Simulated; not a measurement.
# TiAg2O2, r2SCAN0: a self-consistent calculation at fixed positions

Program: an electronic-structure code (development build), plane waves with its own PAW datasets. The cell is a known structure type with other elements put in, at an estimated volume. It was generated, and needn't be a real material.

## Input

Lengths are in Å, energies in eV and positions fractional. Keys for the starting density, mixing and convergence are left out.

```yaml
crystal:
  lattice:
    - [0.0, 3.289211, 0.0]
    - [4.135009, 0.0, 0.0]
    - [2.067504, 1.644606, -5.170972]
  atoms:
    - { symbol: Ti, position: [0.0, 0.0, 0.0], spin: 1.0 }
    - { symbol: Ag, position: [0.265, 0.265, 0.47] }
    - { symbol: Ag, position: [0.735, 0.735, 0.53] }
    - { symbol: O, position: [0.643, 0.143, 0.714] }
    - { symbol: O, position: [0.357, 0.857, 0.286] }
kpoints:
  mp_grid: { grid: [4, 3, 2], shift: [0, 0, 0] }
magnetization:
  spin_polarized: true
scf:
  occupations: { method: methfessel_paxton, width: 0.0225 }
hamiltonian:
  pseudopotentials: { kind: paw }
  xc: r2scan0
basis:
  ecutwfc: 500
```

## Result

The hybrid ran on the mesh above. Its free energy and density were then corrected to a 6×5×4 mesh, by adding the change that an r2SCAN run showed between the two meshes.

- Free energy: -18842.8181 eV per cell, -3768.5636 eV per atom (its zero depends on the PAW datasets)
- Valence electrons: 62
- k-points at the start of the run: 14
- Spin: collinear
- Total spin moment of the cell: about 1.5 μB

Electrons near each atom are the smooth valence density's integral over a sphere (radii in Å: Ti 1.40, Ag 1.40, O 0.95). The spheres may overlap, only waves up to 11 Å⁻¹ are summed, and the values aren't ionic charges. The spin moments are the program's own, from other spheres that don't overlap.

| Atom | Electrons | Spin moment, μB |
|---|---|---|
| Ti 1 | 10.66 | 1.08 |
| Ag 2 | 18.52 | 0.02 |
| Ag 3 | 18.52 | 0.02 |
| O 4 | 5.78 | 0.02 |
| O 5 | 5.78 | 0.02 |

Long-wave Fourier components of the smooth valence density, as its integral over the cell times exp(-iG·r), in electrons:

| h k l | d, Å | Re | Im |
|---|---|---|---|
| 0 0 1 | 5.171 | -24.9 | 0.00 |
| 0 1 1 | 3.840 | 12.1 | 0.00 |
| 0 1 0 | 3.840 | 12.1 | 0.00 |
| 1 0 0 | 3.135 | -0.77 | 0.00 |
| 1 0 1 | 3.135 | -0.77 | 0.00 |
| 0 1 2 | 2.648 | 5.55 | 0.00 |
| 0 1 -1 | 2.648 | 5.55 | 0.00 |
| 0 0 2 | 2.586 | 20.0 | 0.00 |
| 1 1 1 | 2.574 | 20.8 | 0.00 |
| 1 -1 0 | 2.574 | 20.8 | 0.00 |
| 1 0 2 | 2.380 | 18.4 | 0.00 |
| 1 0 -1 | 2.380 | 18.4 | 0.00 |
| 1 1 0 | 2.304 | -12.5 | 0.00 |
| 1 1 2 | 2.304 | -12.5 | 0.00 |

This state isn't known to be the ground state. A hybrid can settle in a wrong state on a partly filled d or f shell, so these values are doubtful.
